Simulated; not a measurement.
# MgCl2F2H4, a composed functional: a self-consistent calculation at fixed positions

Program: an electronic-structure code (development build), plane waves with its own PAW datasets. The cell is a known structure type with other elements put in, at an estimated volume. It was generated, and needn't be a real material.

## Input

Lengths are in Å, energies in eV and positions fractional. Keys for the starting density, mixing and convergence are left out.

```yaml
crystal:
  lattice:
    - [3.821671, 4.422153, 0.0]
    - [3.821671, -4.422153, 0.0]
    - [0.587841, 0.0, -3.728335]
  atoms:
    - { symbol: Mg, position: [0.0, 0.0, 0.0] }
    - { symbol: Cl, position: [0.2441, 0.2441, 0.4297] }
    - { symbol: Cl, position: [0.7559, 0.7559, 0.5703] }
    - { symbol: F, position: [0.2363, 0.7637, 0.0] }
    - { symbol: F, position: [0.7637, 0.2363, 0.0] }
    - { symbol: H, position: [0.390414, 0.770499, 0.852232] }
    - { symbol: H, position: [0.229501, 0.609586, 0.147768] }
    - { symbol: H, position: [0.609586, 0.229501, 0.147768] }
    - { symbol: H, position: [0.770499, 0.390414, 0.852232] }
kpoints:
  mp_grid: { grid: [2, 2, 3], shift: [0, 0, 0] }
magnetization:
  spin_polarized: false
scf:
  occupations: { method: fermi_dirac }
hamiltonian:
  pseudopotentials: { kind: paw }
  xc: { exchange: pbe, correlation: pbe, exx: { coeff: 0.157 } }
basis:
  ecutwfc: 420
```

## Result

The hybrid ran on the mesh above. Its free energy and density were then corrected to a 3×3×5 mesh, by adding the change that a PBE run showed between the two meshes.

- Free energy: -5760.4417 eV per cell, -640.0491 eV per atom (its zero depends on the PAW datasets)
- Valence electrons: 42
- k-points at the start of the run: 6
- Spin: not polarised

Electrons near each atom are the smooth valence density's integral over a sphere (radii in Å: Mg 1.40, Cl 1.28, F 0.96, H 0.66). The spheres may overlap, only waves up to 11 Å⁻¹ are summed, and the values aren't ionic charges.

| Atom | Electrons |
|---|---|
| Mg 1 | 8.97 |
| Cl 2 | 6.21 |
| Cl 3 | 6.21 |
| F 4 | 6.93 |
| F 5 | 6.93 |
| H 6 | 0.90 |
| H 7 | 0.90 |
| H 8 | 0.90 |
| H 9 | 0.90 |

Long-wave Fourier components of the smooth valence density, as its integral over the cell times exp(-iG·r), in electrons:

| h k l | d, Å | Re | Im |
|---|---|---|---|
| 0 1 0 | 5.742 | 9.18 | 0.00 |
| 1 0 0 | 5.742 | 9.18 | 0.00 |
| 1 -1 0 | 4.422 | 4.40 | 0.00 |
| 1 1 0 | 3.775 | 11.5 | 0.00 |
| 0 0 1 | 3.728 | 12.4 | 0.00 |
| 0 1 1 | 3.311 | 3.82 | 0.00 |
| 1 0 1 | 3.311 | 3.82 | 0.00 |
| 0 1 -1 | 2.970 | 10.5 | 0.00 |
| 1 0 -1 | 2.970 | 10.5 | 0.00 |
| 1 1 1 | 2.887 | 24.9 | 0.00 |
| 0 2 0 | 2.871 | -10.6 | 0.00 |
| 2 0 0 | 2.871 | -10.6 | 0.00 |
| 1 -1 1 | 2.850 | -9.96 | 0.00 |
| 1 -1 -1 | 2.850 | -9.96 | 0.00 |

This state isn't known to be the ground state.
